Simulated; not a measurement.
# Lu2Si2Au2, a composed functional: a self-consistent calculation at fixed positions

Program: an electronic-structure code (development build), plane waves with its own PAW datasets. The cell is strained, with displaced atoms. It was generated, and needn't be a real material.

## Input

Lengths are in Å, energies in eV and positions fractional. Keys for the starting density, mixing and convergence are left out.

```yaml
crystal:
  lattice:
    - [2.116168, 3.628947, 0.013561]
    - [-2.110266, 3.62554, 0.004474]
    - [0.01523, 0.01745, 7.190321]
  atoms:
    - { symbol: Lu, position: [0.991316, 0.011822, 0.003947] }
    - { symbol: Lu, position: [0.004186, 0.994734, 0.511119] }
    - { symbol: Si, position: [0.338826, 0.337917, 0.292861] }
    - { symbol: Si, position: [0.317791, 0.362099, 0.710053] }
    - { symbol: Au, position: [0.674861, 0.672292, 0.225532] }
    - { symbol: Au, position: [0.643952, 0.670796, 0.791338] }
kpoints:
  mp_grid: { grid: [5, 5, 3], shift: [0.0, 0.5, 0.0] }
magnetization:
  spin_polarized: false
scf:
  occupations: { method: fermi_dirac, width: 0.0276 }
  lower_state_search: "off"
hamiltonian:
  pseudopotentials: { kind: paw }
  xc: { exchange: slater, correlation: pbe }
basis:
  ecutwfc: 420
```

## Result

- Free energy: -55559.6579 eV per cell, -9259.9430 eV per atom (its zero depends on the PAW datasets)
- Energy extrapolated to zero smearing: -55559.6558 eV per cell
- Valence electrons: 96
- k-points at the start of the run: 38
- Spin: not polarised

Electrons near each atom are the smooth valence density's integral over a sphere (radii in Å: Lu 1.40, Si 1.40, Au 1.40). The spheres may overlap, only waves up to 11 Å⁻¹ are summed, and the values aren't ionic charges.

| Atom | Electrons |
|---|---|
| Lu 1 | 22.98 |
| Lu 2 | 23.01 |
| Si 3 | 3.55 |
| Si 4 | 3.58 |
| Au 5 | 18.13 |
| Au 6 | 18.14 |

Long-wave Fourier components of the smooth valence density, as the integral over the cell of the density times exp(-iG·r), in electrons:

| h k l | d, Å | Re | Im |
|---|---|---|---|
| 0 0 1 | 7.190 | 5.49 | 0.68 |
| 1 0 0 | 3.654 | 21.9 | 20.3 |
| 0 1 0 | 3.649 | 23.2 | 20.4 |
| 1 1 0 | 3.627 | 23.4 | -20.7 |
| 0 0 2 | 3.595 | 10.4 | -0.93 |
| 1 0 1 | 3.266 | -0.84 | 5.41 |
| 0 1 -1 | 3.256 | -2.13 | 2.46 |
| 0 1 1 | 3.253 | -1.90 | 3.80 |
| 1 0 -1 | 3.250 | -4.17 | 7.18 |
| 1 1 1 | 3.245 | -1.08 | -2.47 |
| 1 1 -1 | 3.232 | -2.95 | -8.70 |
| 1 0 2 | 2.571 | 39.7 | -18.5 |
| 0 1 -2 | 2.563 | 41.4 | -11.9 |
| 1 1 2 | 2.560 | 42.0 | 11.3 |

This state isn't known to be the ground state.
